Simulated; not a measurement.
# La8H15Mn, r2SCAN: a self-consistent calculation at fixed positions

Program: an electronic-structure code (development build), plane waves with its own PAW datasets. The cell is a crystal's, with a point defect. It was generated, and needn't be a real material.

## Input

Lengths are in Å, energies in eV and positions fractional. Keys for the starting density, mixing and convergence are left out.

```yaml
crystal:
  lattice:
    - [-2.881915, 5.583509, 2.780573]
    - [5.489456, -0.137574, 5.56192]
    - [5.587424, 5.613076, -0.235541]
  atoms:
    - { symbol: La, position: [0.001583, 0.020657, 0.975391] }
    - { symbol: La, position: [0.996339, 0.023518, 0.518865] }
    - { symbol: La, position: [0.001351, 0.494953, 0.97741] }
    - { symbol: La, position: [0.012518, 0.522806, 0.496064] }
    - { symbol: La, position: [0.450688, 0.737004, 0.991158] }
    - { symbol: La, position: [0.500802, 0.762801, 0.491238] }
    - { symbol: La, position: [0.475965, 0.27382, 0.995877] }
    - { symbol: La, position: [0.530377, 0.254173, 0.50801] }
    - { symbol: H, position: [0.146278, 0.185113, 0.126132] }
    - { symbol: H, position: [0.089089, 0.200659, 0.555941] }
    - { symbol: H, position: [0.127542, 0.651997, 0.175702] }
    - { symbol: H, position: [0.129053, 0.701163, 0.624942] }
    - { symbol: H, position: [0.615466, 0.950154, 0.129355] }
    - { symbol: H, position: [0.580745, 0.941481, 0.676012] }
    - { symbol: H, position: [0.587682, 0.406561, 0.126768] }
    - { symbol: H, position: [0.618172, 0.471116, 0.56602] }
    - { symbol: Mn, position: [0.395642, 0.548335, 0.382396] }
    - { symbol: H, position: [0.355611, 0.568553, 0.868599] }
    - { symbol: H, position: [0.404198, 0.033043, 0.382709] }
    - { symbol: H, position: [0.36471, 0.081145, 0.876402] }
    - { symbol: H, position: [0.89251, 0.306851, 0.38416] }
    - { symbol: H, position: [0.850147, 0.340197, 0.865238] }
    - { symbol: H, position: [0.87968, 0.807644, 0.382897] }
    - { symbol: H, position: [0.848774, 0.84015, 0.834271] }
kpoints:
  mp_grid: { grid: [3, 3, 3], shift: [0.5, 0.0, 0.0] }
magnetization:
  spin_polarized: false
scf:
  occupations: { method: fermi_dirac }
  lower_state_search: "off"
hamiltonian:
  pseudopotentials: { kind: paw }
  xc: r2scan
basis:
  ecutwfc: 500
```

## Result

- Free energy: -54267.6094 eV per cell, -2261.1504 eV per atom (its zero depends on the PAW datasets)
- Energy extrapolated to zero smearing: -54267.4766 eV per cell
- Valence electrons: 118
- k-points at the start of the run: 14
- Spin: not polarised

Electrons near each atom are the smooth valence density's integral over a sphere (radii in Å: La 1.40, H 0.66, Mn 1.40). The spheres may overlap, only waves up to 11 Å⁻¹ are summed, and the values aren't ionic charges.

| Atom | Electrons |
|---|---|
| La 1 | 8.12 |
| La 2 | 8.41 |
| La 3 | 8.18 |
| La 4 | 8.36 |
| La 5 | 8.33 |
| La 6 | 8.41 |
| La 7 | 8.24 |
| La 8 | 8.43 |
| H 9 | 0.70 |
| H 10 | 0.82 |
| H 11 | 0.70 |
| H 12 | 0.69 |
| H 13 | 0.65 |
| H 14 | 0.69 |
| H 15 | 0.70 |
| H 16 | 0.70 |
| Mn 17 | 15.14 |
| H 18 | 0.74 |
| H 19 | 0.69 |
| H 20 | 0.69 |
| H 21 | 0.70 |
| H 22 | 0.70 |
| H 23 | 0.67 |
| H 24 | 0.68 |

Long-wave Fourier components of the smooth valence density, as its integral over the cell times exp(-iG·r), in electrons:

| h k l | d, Å | Re | Im |
|---|---|---|---|
| 0 1 0 | 6.833 | -14.2 | 2.42 |
| 0 0 1 | 6.676 | -10.7 | -5.00 |
| 0 1 1 | 6.654 | 10.1 | 5.39 |
| 1 0 0 | 6.525 | -10.3 | -11.0 |
| 1 0 1 | 5.629 | 1.29 | 9.95 |
| 1 -1 0 | 5.176 | 5.28 | 12.7 |
| 1 1 1 | 5.045 | -4.67 | -10.0 |
| 1 1 0 | 4.365 | 14.2 | 4.14 |
| 1 -1 -1 | 4.349 | -9.74 | -2.84 |
| 1 0 -1 | 4.072 | 11.2 | -6.61 |
| 0 1 -1 | 3.919 | 4.35 | -12.2 |
| 0 2 1 | 3.905 | -10.4 | 2.23 |
| 1 -1 1 | 3.873 | 3.09 | -10.2 |
| 0 1 2 | 3.817 | -7.81 | -14.4 |

This state isn't known to be the ground state.
